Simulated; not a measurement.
# Sr2H4O11Ni, LDA: a self-consistent calculation at fixed positions

Program: an electronic-structure code (development build), plane waves with its own PAW datasets. The cell is a crystal's, with a point defect. It was generated, and needn't be a real material.

## Input

Lengths are in Å, energies in eV and positions fractional. Keys for the starting density, mixing and convergence are left out.

```yaml
crystal:
  lattice:
    - [2.330587, 4.056458, 0.011342]
    - [-2.34547, 4.065051, -0.003321]
    - [0.028265, 0.008927, 9.065184]
  atoms:
    - { symbol: Sr, position: [0.001467, 0.009984, 0.999618] }
    - { symbol: Sr, position: [0.986385, 0.022883, 0.494889] }
    - { symbol: H, position: [0.319359, 0.339224, 0.246639] }
    - { symbol: H, position: [0.331725, 0.32236, 0.752906] }
    - { symbol: H, position: [0.665229, 0.64635, 0.256078] }
    - { symbol: H, position: [0.67224, 0.66414, 0.749363] }
    - { symbol: O, position: [0.605286, 0.368697, 0.136752] }
    - { symbol: O, position: [0.659563, 0.341725, 0.642162] }
    - { symbol: O, position: [0.993267, 0.621654, 0.135317] }
    - { symbol: O, position: [0.002841, 0.623045, 0.638437] }
    - { symbol: O, position: [0.377867, 0.002801, 0.133966] }
    - { symbol: O, position: [0.368945, 0.995582, 0.638576] }
    - { symbol: Ni, position: [0.003526, 0.377382, 0.365313], spin: 2.0 }
    - { symbol: O, position: [0.001467, 0.361269, 0.855782] }
    - { symbol: O, position: [0.370596, 0.629838, 0.362308] }
    - { symbol: O, position: [0.383251, 0.628765, 0.862914] }
    - { symbol: O, position: [0.634308, 0.998226, 0.361519] }
    - { symbol: O, position: [0.646682, 0.989529, 0.869758] }
kpoints:
  mp_grid: { grid: [5, 5, 2], shift: [0.5, 0.5, 0.0] }
magnetization:
  spin_polarized: true
scf:
  occupations: { method: fermi_dirac }
hamiltonian:
  pseudopotentials: { kind: paw }
  xc: lda
basis:
  ecutwfc: 420
```

## Result

- Free energy: -18790.8294 eV per cell, -1043.9350 eV per atom (its zero depends on the PAW datasets)
- Energy extrapolated to zero smearing: -18790.6794 eV per cell
- Valence electrons: 108
- k-points at the start of the run: 26
- Spin: collinear
- Total spin moment of the cell: about 14.0 μB

Electrons near each atom are the smooth valence density's integral over a sphere (radii in Å: Sr 1.40, H 0.66, O 0.95, Ni 1.38). The spheres may overlap, only waves up to 11 Å⁻¹ are summed, and the values aren't ionic charges. The spin moments are the program's own, from other spheres that don't overlap.

| Atom | Electrons | Spin moment, μB |
|---|---|---|
| Sr 1 | 8.81 | 0.14 |
| Sr 2 | 9.10 | 0.10 |
| H 3 | 0.44 | -0.04 |
| H 4 | 0.35 | -0.05 |
| H 5 | 0.44 | -0.04 |
| H 6 | 0.36 | -0.05 |
| O 7 | 5.29 | 1.04 |
| O 8 | 5.33 | 1.08 |
| O 9 | 5.29 | 0.90 |
| O 10 | 5.28 | 0.97 |
| O 11 | 5.29 | 1.09 |
| O 12 | 5.28 | 1.08 |
| Ni 13 | 17.59 | 0.88 |
| O 14 | 5.29 | 1.08 |
| O 15 | 5.36 | 0.74 |
| O 16 | 5.27 | 1.12 |
| O 17 | 5.36 | 0.85 |
| O 18 | 5.29 | 1.15 |

Long-wave Fourier components of the smooth valence density, as its integral over the cell times exp(-iG·r), in electrons:

| h k l | d, Å | Re | Im |
|---|---|---|---|
| 0 0 1 | 9.065 | -7.26 | -8.57 |
| 0 0 2 | 4.532 | 0.09 | 10.8 |
| 1 1 0 | 4.061 | -3.92 | -7.40 |
| 0 1 0 | 4.059 | -3.03 | -8.90 |
| 1 0 0 | 4.046 | 14.3 | 1.10 |
| 0 1 -1 | 3.711 | 9.50 | -0.51 |
| 1 1 1 | 3.709 | 1.12 | 10.9 |
| 1 0 1 | 3.703 | -8.74 | -6.51 |
| 1 1 -1 | 3.703 | 8.24 | -1.11 |
| 0 1 1 | 3.698 | 0.14 | 11.0 |
| 1 0 -1 | 3.686 | -6.75 | 5.87 |
| 0 1 -2 | 3.030 | 7.43 | 6.82 |
| 1 0 2 | 3.028 | 9.59 | 9.74 |
| 1 1 2 | 3.027 | 18.5 | -5.20 |

This state isn't known to be the ground state.
